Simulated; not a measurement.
# Ag10Mn4, a composed functional: a self-consistent calculation at fixed positions

Program: an electronic-structure code (development build), plane waves with its own PAW datasets. The cell is a known structure type with other elements put in, at an estimated volume. It was generated, and needn't be a real material.

## Input

Lengths are in Å, energies in eV and positions fractional. Keys for the starting density, mixing and convergence are left out.

```yaml
crystal:
  lattice:
    - [9.313276, 0.0, 0.0]
    - [0.0, 4.007912, 0.0]
    - [-0.864032, 0.0, 6.510251]
  atoms:
    - { symbol: Ag, position: [0.4286, 0.0, 0.2858] }
    - { symbol: Ag, position: [0.9286, 0.5, 0.2858] }
    - { symbol: Mn, position: [0.5, 0.5, 0.0] }
    - { symbol: Ag, position: [0.5714, 0.0, 0.7143] }
    - { symbol: Ag, position: [0.2143, 0.5, 0.1429] }
    - { symbol: Mn, position: [0.0, 0.0, 0.0] }
    - { symbol: Ag, position: [0.2858, 0.0, 0.8571] }
    - { symbol: Ag, position: [0.0714, 0.5, 0.7143] }
    - { symbol: Ag, position: [0.7143, 0.0, 0.1429] }
    - { symbol: Mn, position: [0.6429, 0.5, 0.4286] }
    - { symbol: Mn, position: [0.1429, 0.0, 0.4286] }
    - { symbol: Ag, position: [0.3571, 0.5, 0.5714] }
    - { symbol: Ag, position: [0.8571, 0.0, 0.5714] }
    - { symbol: Ag, position: [0.7857, 0.5, 0.8571] }
kpoints:
  mp_grid: { grid: [2, 5, 3], shift: [0.0, 0.0, 0.0] }
magnetization:
  spin_polarized: false
scf:
  occupations: { method: fermi_dirac, width: 0.0333 }
  lower_state_search: "off"
hamiltonian:
  pseudopotentials: { kind: paw }
  xc:
    exchange: { pbe: { weight: 1.0, kappa: 0.687, mu: 0.1794 } }
    correlation: lyp
basis:
  ecutwfc: 420
```

## Result

- Free energy: -91067.8548 eV per cell, -6504.8468 eV per atom (its zero depends on the PAW datasets)
- Energy extrapolated to zero smearing: -91067.7884 eV per cell
- Valence electrons: 250
- k-points at the start of the run: 12
- Spin: not polarised

Electrons near each atom are the smooth valence density's integral over a sphere (radii in Å: Ag 1.40, Mn 1.40). The spheres may overlap, only waves up to 11 Å⁻¹ are summed, and the values aren't ionic charges.

| Atom | Electrons |
|---|---|
| Ag 1 | 18.10 |
| Ag 2 | 18.10 |
| Mn 3 | 14.09 |
| Ag 4 | 18.10 |
| Ag 5 | 18.10 |
| Mn 6 | 14.09 |
| Ag 7 | 18.10 |
| Ag 8 | 18.10 |
| Ag 9 | 18.10 |
| Mn 10 | 14.09 |
| Mn 11 | 14.09 |
| Ag 12 | 18.10 |
| Ag 13 | 18.10 |
| Ag 14 | 18.10 |

Long-wave Fourier components of the smooth valence density, as its integral over the cell times exp(-iG·r), in electrons:

| h k l | d, Å | Re | Im |
|---|---|---|---|
| 0 0 1 | 6.510 | -0.73 | 3.06 |
| 2 0 0 | 4.616 | -4.85 | 6.09 |
| 2 0 -1 | 4.024 | -9.46 | -4.59 |
| 1 1 0 | 3.676 | -8.93 | 4.30 |
| 1 -1 0 | 3.676 | -8.93 | 4.30 |
| 2 0 1 | 3.552 | -4.16 | -5.24 |
| 1 1 -1 | 3.276 | -3.87 | -4.83 |
| 1 -1 -1 | 3.276 | -3.87 | -4.83 |
| 0 0 2 | 3.255 | -8.08 | -3.86 |
| 1 1 1 | 3.132 | -0.45 | -2.16 |
| 1 -1 1 | 3.132 | -0.45 | -2.16 |
| 3 0 0 | 3.077 | 0.02 | -0.02 |
| 3 0 -1 | 2.936 | 0.00 | -0.02 |
| 2 0 -2 | 2.842 | -0.40 | 1.84 |

This state isn't known to be the ground state.
